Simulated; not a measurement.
# Bi3Ba2, a composed functional: a self-consistent calculation at fixed positions

Program: an electronic-structure code (development build), plane waves with its own PAW datasets. The cell matches entry 4311686 of the Crystallography Open Database, at 1.038 times its volume per atom.

## Input

Lengths are in Å, energies in eV and positions fractional. Keys for the starting density, mixing and convergence are left out.

```yaml
crystal:
  lattice:
    - [-2.43938362, 4.04437715, 5.05331991]
    - [2.43938362, -4.04437715, 5.05331991]
    - [2.43938362, 4.04437715, -5.05331991]
  atoms:
    - { symbol: Bi, position: [0.0, 0.0, 0.0] }
    - { symbol: Bi, position: [0.7032, 0.5, 0.2032] }
    - { symbol: Bi, position: [0.2968, 0.5, 0.7968] }
    - { symbol: Ba, position: [0.7245, 0.2245, 0.5] }
    - { symbol: Ba, position: [0.2755, 0.7755, 0.5] }
kpoints:
  mp_grid: { grid: [2, 3, 3], shift: [0, 0, 0] }
magnetization:
  spin_polarized: false
scf:
  occupations: { method: fermi_dirac }
hamiltonian:
  pseudopotentials: { kind: paw }
  xc: { exchange: pbe, correlation: pbe, exx: { coeff: 0.436 } }
basis:
  ecutwfc: 420
```

## Result

The hybrid ran on the mesh above. Its free energy and density were then corrected to a 3×4×4 mesh, by adding the change that a PBE run showed between the two meshes.

- Free energy: -49110.0303 eV per cell, -9822.0061 eV per atom (its zero depends on the PAW datasets)
- Valence electrons: 65
- k-points at the start of the run: 10
- Spin: not polarised

Electrons near each atom are the smooth valence density's integral over a sphere (radii in Å: Bi 1.40, Ba 1.40). The spheres may overlap, only waves up to 11 Å⁻¹ are summed, and the values aren't ionic charges.

| Atom | Electrons |
|---|---|
| Bi 1 | 12.77 |
| Bi 2 | 12.88 |
| Bi 3 | 12.88 |
| Ba 4 | 7.32 |
| Ba 5 | 7.32 |

Long-wave Fourier components of the smooth valence density, as its integral over the cell times exp(-iG·r), in electrons:

| h k l | d, Å | Re | Im |
|---|---|---|---|
| 0 1 -1 | 6.315 | 2.96 | 0.00 |
| 1 0 0 | 6.315 | 2.97 | 0.00 |
| 1 1 -1 | 5.053 | 22.9 | 0.00 |
| 0 1 0 | 4.394 | -9.13 | 0.00 |
| 1 0 -1 | 4.394 | -9.13 | 0.00 |
| 0 0 1 | 4.178 | 6.01 | 0.00 |
| 1 -1 0 | 4.178 | 6.00 | 0.00 |
| 1 -1 1 | 4.044 | 3.40 | 0.00 |
| 0 2 -1 | 3.220 | 20.6 | 0.00 |
| 1 1 0 | 3.220 | 20.6 | 0.00 |
| 1 1 -2 | 3.220 | 20.6 | 0.00 |
| 2 0 -1 | 3.220 | 20.6 | 0.00 |
| 0 2 -2 | 3.158 | -12.7 | 0.00 |
| 2 0 0 | 3.158 | -12.7 | 0.00 |

This state isn't known to be the ground state.
